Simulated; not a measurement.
# Na2Ge6As6, a composed functional: a self-consistent calculation at fixed positions

Program: an electronic-structure code (development build), plane waves with its own PAW datasets. The cell is a known structure type with other elements put in, at an estimated volume. It was generated, and needn't be a real material.

## Input

Lengths are in Å, energies in eV and positions fractional. Keys for the starting density, mixing and convergence are left out.

```yaml
crystal:
  lattice:
    - [3.742777, 0.0, 0.0]
    - [0.0, 8.673718, 0.0]
    - [0.0, 0.0, 10.660044]
  atoms:
    - { symbol: Na, position: [0.0, 0.37, 0.0012] }
    - { symbol: Na, position: [0.0, 0.63, 0.5012] }
    - { symbol: Ge, position: [0.5, 0.18517, 0.41319] }
    - { symbol: Ge, position: [0.5, 0.81483, 0.91319] }
    - { symbol: Ge, position: [0.0, 0.70575, 0.22415] }
    - { symbol: Ge, position: [0.0, 0.29425, 0.72415] }
    - { symbol: Ge, position: [0.0, 0.00306, 0.14629] }
    - { symbol: Ge, position: [0.0, 0.99694, 0.64629] }
    - { symbol: As, position: [0.0, 0.2346, 0.277] }
    - { symbol: As, position: [0.0, 0.7654, 0.777] }
    - { symbol: As, position: [0.5, 0.0677, 0.0064] }
    - { symbol: As, position: [0.5, 0.9323, 0.5064] }
    - { symbol: As, position: [0.5, 0.6288, 0.0782] }
    - { symbol: As, position: [0.5, 0.3712, 0.5782] }
kpoints:
  mp_grid: { grid: [5, 2, 2], shift: [0.5, 0.0, 0.5] }
magnetization:
  spin_polarized: false
scf:
  occupations: { method: cold, width: 0.2938 }
  lower_state_search: "off"
hamiltonian:
  pseudopotentials: { kind: paw }
  xc: { exchange: { b88: 0.13, rpbe: 0.87 }, correlation: pbesol }
basis:
  ecutwfc: 420
```

## Result

- Free energy: -58040.3705 eV per cell, -4145.7407 eV per atom (its zero depends on the PAW datasets)
- Energy extrapolated to zero smearing: -58040.3705 eV per cell
- Valence electrons: 192
- k-points at the start of the run: 6
- Spin: not polarised

Electrons near each atom are the smooth valence density's integral over a sphere (radii in Å: Na 1.40, Ge 1.40, As 1.40). The spheres may overlap, only waves up to 11 Å⁻¹ are summed, and the values aren't ionic charges.

| Atom | Electrons |
|---|---|
| Na 1 | 8.22 |
| Na 2 | 8.22 |
| Ge 3 | 13.20 |
| Ge 4 | 13.20 |
| Ge 5 | 12.80 |
| Ge 6 | 12.80 |
| Ge 7 | 13.02 |
| Ge 8 | 13.02 |
| As 9 | 14.18 |
| As 10 | 14.18 |
| As 11 | 14.19 |
| As 12 | 14.19 |
| As 13 | 14.20 |
| As 14 | 14.20 |

Long-wave Fourier components of the smooth valence density, as its integral over the cell times exp(-iG·r), in electrons:

| h k l | d, Å | Re | Im |
|---|---|---|---|
| 0 1 0 | 8.674 | 27.0 | 0.00 |
| 0 1 1 | 6.728 | -6.22 | 22.5 |
| 0 1 -1 | 6.728 | 6.22 | 22.5 |
| 0 0 2 | 5.330 | 13.3 | -25.0 |
| 0 1 2 | 4.541 | 4.49 | 1.21 |
| 0 1 -2 | 4.541 | 4.49 | -1.21 |
| 0 2 0 | 4.337 | -22.1 | 0.00 |
| 0 2 1 | 4.017 | -36.7 | -11.7 |
| 0 2 -1 | 4.017 | 36.7 | -11.7 |
| 1 0 0 | 3.743 | 13.2 | 0.00 |
| 1 1 0 | 3.437 | -5.41 | 0.00 |
| 1 -1 0 | 3.437 | -5.41 | 0.00 |
| 0 2 2 | 3.364 | 37.4 | -34.1 |
| 0 2 -2 | 3.364 | 37.4 | 34.1 |

This state isn't known to be the ground state.
